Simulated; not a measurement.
# SCr, a composed functional: a self-consistent calculation at fixed positions

Program: an electronic-structure code (development build), plane waves with its own PAW datasets. The cell is a known structure type with other elements put in, at an estimated volume. It was generated, and needn't be a real material.

## Input

Lengths are in Å, energies in eV and positions fractional. Keys for the starting density, mixing and convergence are left out.

```yaml
crystal:
  lattice:
    - [0.0, 2.497607, 2.497607]
    - [2.497607, 0.0, 2.497607]
    - [2.497607, 2.497607, 0.0]
  atoms:
    - { symbol: S, position: [0.0, 0.0, 0.0] }
    - { symbol: Cr, position: [0.5, 0.5, 0.5] }
kpoints:
  mp_grid: { grid: [4, 4, 4], shift: [0, 0, 0] }
magnetization:
  spin_polarized: false
scf:
  occupations: { method: fermi_dirac }
hamiltonian:
  pseudopotentials: { kind: paw }
  xc:
    exchange: pbe
    correlation: pbe
    exx: [{ coeff: 0.271, omega: 0.504 }, { coeff: 0.043 }]
basis:
  ecutwfc: 420
```

## Result

The hybrid ran on the mesh above. Its free energy and density were then corrected to a 6×6×6 mesh, by adding the change that a PBE run showed between the two meshes.

- Free energy: -4277.6944 eV per cell, -2138.8472 eV per atom (its zero depends on the PAW datasets)
- Valence electrons: 20
- k-points at the start of the run: 8
- Spin: not polarised

Electrons near each atom are the smooth valence density's integral over a sphere (radii in Å: S 1.32, Cr 1.40). The spheres may overlap, only waves up to 11 Å⁻¹ are summed, and the values aren't ionic charges.

| Atom | Electrons |
|---|---|
| S 1 | 5.51 |
| Cr 2 | 13.19 |

Long-wave Fourier components of the smooth valence density, as the integral over the cell of the density times exp(-iG·r), in electrons:

| h k l | d, Å | Re | Im |
|---|---|---|---|
| 0 0 1 | 2.884 | -6.66 | 0.00 |
| 0 1 0 | 2.884 | -6.66 | 0.00 |
| 1 0 0 | 2.884 | -6.66 | 0.00 |
| 1 1 1 | 2.884 | -6.66 | 0.00 |
| 0 1 1 | 2.498 | 9.88 | 0.00 |
| 1 0 1 | 2.498 | 9.88 | 0.00 |
| 1 1 0 | 2.498 | 9.88 | 0.00 |
| 0 1 -1 | 1.766 | 6.11 | 0.00 |
| 1 0 -1 | 1.766 | 6.11 | 0.00 |
| 1 1 2 | 1.766 | 6.11 | 0.00 |
| 1 2 1 | 1.766 | 6.11 | 0.00 |
| 1 -1 0 | 1.766 | 6.11 | 0.00 |
| 2 1 1 | 1.766 | 6.11 | 0.00 |
| 0 1 2 | 1.506 | -4.57 | 0.00 |

A later search on this cell and these settings reached a state 391 meV per atom lower, so the state above isn't the ground state. Spin polarisation was switched off, and a magnetic state may lie much lower.
